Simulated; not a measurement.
# MgAlF5, PBE: a self-consistent calculation at fixed positions

Program: an electronic-structure code (development build), plane waves with its own PAW datasets. The cell is strained, with displaced atoms. It was generated, and needn't be a real material.

## Input

Lengths are in Å, energies in eV and positions fractional. Keys for the starting density, mixing and convergence are left out.

```yaml
crystal:
  lattice:
    - [0.017275, -0.00221, 3.594579]
    - [3.704418, -3.09031, 1.816918]
    - [3.710058, 3.117508, -1.781481]
  atoms:
    - { symbol: Mg, position: [0.936976, 0.990048, 0.984718] }
    - { symbol: Al, position: [0.015489, 0.459928, 0.505609] }
    - { symbol: F, position: [0.997903, 0.744518, 0.716938] }
    - { symbol: F, position: [0.98335, 0.247162, 0.224771] }
    - { symbol: F, position: [0.45412, 0.505075, 0.499076] }
    - { symbol: F, position: [0.719071, 0.79083, 0.235694] }
    - { symbol: F, position: [0.285057, 0.147991, 0.773934] }
kpoints:
  mp_grid: { grid: [6, 4, 4], shift: [0.0, 0.5, 0.5] }
magnetization:
  spin_polarized: false
scf:
  occupations: { method: methfessel_paxton, width: 0.0898 }
  lower_state_search: "off"
hamiltonian:
  pseudopotentials: { kind: paw }
  xc: pbe
basis:
  ecutwfc: 420
```

## Result

- Free energy: -6512.9296 eV per cell, -930.4185 eV per atom (its zero depends on the PAW datasets)
- Energy extrapolated to zero smearing: -6512.9296 eV per cell
- Valence electrons: 48
- k-points at the start of the run: 48
- Spin: not polarised

Electrons near each atom are the smooth valence density's integral over a sphere (radii in Å: Mg 1.40, Al 1.40, F 0.96). The spheres may overlap, only waves up to 11 Å⁻¹ are summed, and the values aren't ionic charges.

| Atom | Electrons |
|---|---|
| Mg 1 | 9.57 |
| Al 2 | 4.44 |
| F 3 | 6.79 |
| F 4 | 6.79 |
| F 5 | 6.84 |
| F 6 | 6.77 |
| F 7 | 6.78 |

Long-wave Fourier components of the smooth valence density, as its integral over the cell times exp(-iG·r), in electrons:

| h k l | d, Å | Re | Im |
|---|---|---|---|
| 0 0 1 | 4.776 | 1.71 | 0.64 |
| 0 1 0 | 4.742 | 5.94 | 1.56 |
| 0 1 1 | 3.707 | 13.6 | 0.50 |
| 1 1 0 | 3.247 | 0.95 | 2.70 |
| 1 0 -1 | 3.222 | -0.33 | 3.71 |
| 1 1 -1 | 3.112 | 8.98 | -0.75 |
| 1 0 0 | 3.109 | 10.6 | 1.82 |
| 0 1 -1 | 3.103 | 15.1 | -4.15 |
| 1 1 1 | 2.396 | -7.15 | -0.24 |
| 1 2 0 | 2.389 | -14.1 | -1.14 |
| 0 0 2 | 2.388 | -6.98 | -1.58 |
| 1 0 -2 | 2.378 | -7.57 | 2.79 |
| 0 2 0 | 2.371 | -3.81 | -2.18 |
| 1 -1 -1 | 2.368 | -12.3 | 2.26 |

This state isn't known to be the ground state.
